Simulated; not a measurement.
# Ca2Cu2N8, r2SCAN: a self-consistent calculation at fixed positions

Program: an electronic-structure code (development build), plane waves with its own PAW datasets. The cell is a known structure type with other elements put in, at an estimated volume. It was generated, and needn't be a real material.

## Input

Lengths are in Å, energies in eV and positions fractional. Keys for the starting density, mixing and convergence are left out.

```yaml
crystal:
  lattice:
    - [0.0, 5.160694, 0.0]
    - [5.160694, 0.0, 0.0]
    - [2.580347, 2.580347, -4.952424]
  atoms:
    - { symbol: Ca, position: [0.25, 0.25, 0.5] }
    - { symbol: Ca, position: [0.75, 0.75, 0.5] }
    - { symbol: Cu, position: [0.5, 0.0, 0.0] }
    - { symbol: Cu, position: [0.0, 0.5, 0.0] }
    - { symbol: "N", position: [0.8038, 0.3038, 0.7438] }
    - { symbol: "N", position: [0.3038, 0.4524, 0.7438] }
    - { symbol: "N", position: [0.4524, 0.9524, 0.7438] }
    - { symbol: "N", position: [0.9524, 0.8038, 0.7438] }
    - { symbol: "N", position: [0.6962, 0.5476, 0.2562] }
    - { symbol: "N", position: [0.1962, 0.6962, 0.2562] }
    - { symbol: "N", position: [0.0476, 0.1962, 0.2562] }
    - { symbol: "N", position: [0.5476, 0.0476, 0.2562] }
kpoints:
  mp_grid: { grid: [4, 4, 4], shift: [0.0, 0.0, 0.5] }
magnetization:
  spin_polarized: false
scf:
  occupations: { method: fermi_dirac, width: 0.0301 }
  lower_state_search: "off"
hamiltonian:
  pseudopotentials: { kind: paw }
  xc: r2scan
basis:
  ecutwfc: 500
```

## Result

- Free energy: -19960.8716 eV per cell, -1663.4060 eV per atom (its zero depends on the PAW datasets)
- Energy extrapolated to zero smearing: -19960.8480 eV per cell
- Valence electrons: 98
- k-points at the start of the run: 11
- Spin: not polarised

Electrons near each atom are the smooth valence density's integral over a sphere (radii in Å: Ca 1.40, Cu 1.40, N 1.02). The spheres may overlap, only waves up to 11 Å⁻¹ are summed, and the values aren't ionic charges.

| Atom | Electrons |
|---|---|
| Ca 1 | 9.16 |
| Ca 2 | 9.16 |
| Cu 3 | 20.17 |
| Cu 4 | 20.17 |
| N 5 | 4.56 |
| N 6 | 4.56 |
| N 7 | 4.56 |
| N 8 | 4.56 |
| N 9 | 4.56 |
| N 10 | 4.56 |
| N 11 | 4.56 |
| N 12 | 4.56 |

Long-wave Fourier components of the smooth valence density, as its integral over the cell times exp(-iG·r), in electrons:

| h k l | d, Å | Re | Im |
|---|---|---|---|
| 0 0 1 | 4.952 | 16.7 | 0.00 |
| 1 1 1 | 3.649 | -23.8 | 0.00 |
| 1 -1 0 | 3.649 | -23.8 | 0.00 |
| 1 1 0 | 2.938 | -39.6 | 0.00 |
| 1 1 2 | 2.938 | -39.6 | 0.00 |
| 1 -1 1 | 2.938 | -39.6 | 0.00 |
| 1 -1 -1 | 2.938 | -39.6 | 0.00 |
| 0 2 1 | 2.580 | 23.1 | 0.00 |
| 2 0 1 | 2.580 | 23.1 | 0.00 |
| 0 0 2 | 2.476 | 13.9 | 0.00 |
| 0 2 0 | 2.288 | 16.9 | 0.00 |
| 0 2 2 | 2.288 | 16.9 | 0.00 |
| 2 0 0 | 2.288 | 16.9 | 0.00 |
| 2 0 2 | 2.288 | 16.9 | 0.00 |

This state isn't known to be the ground state.
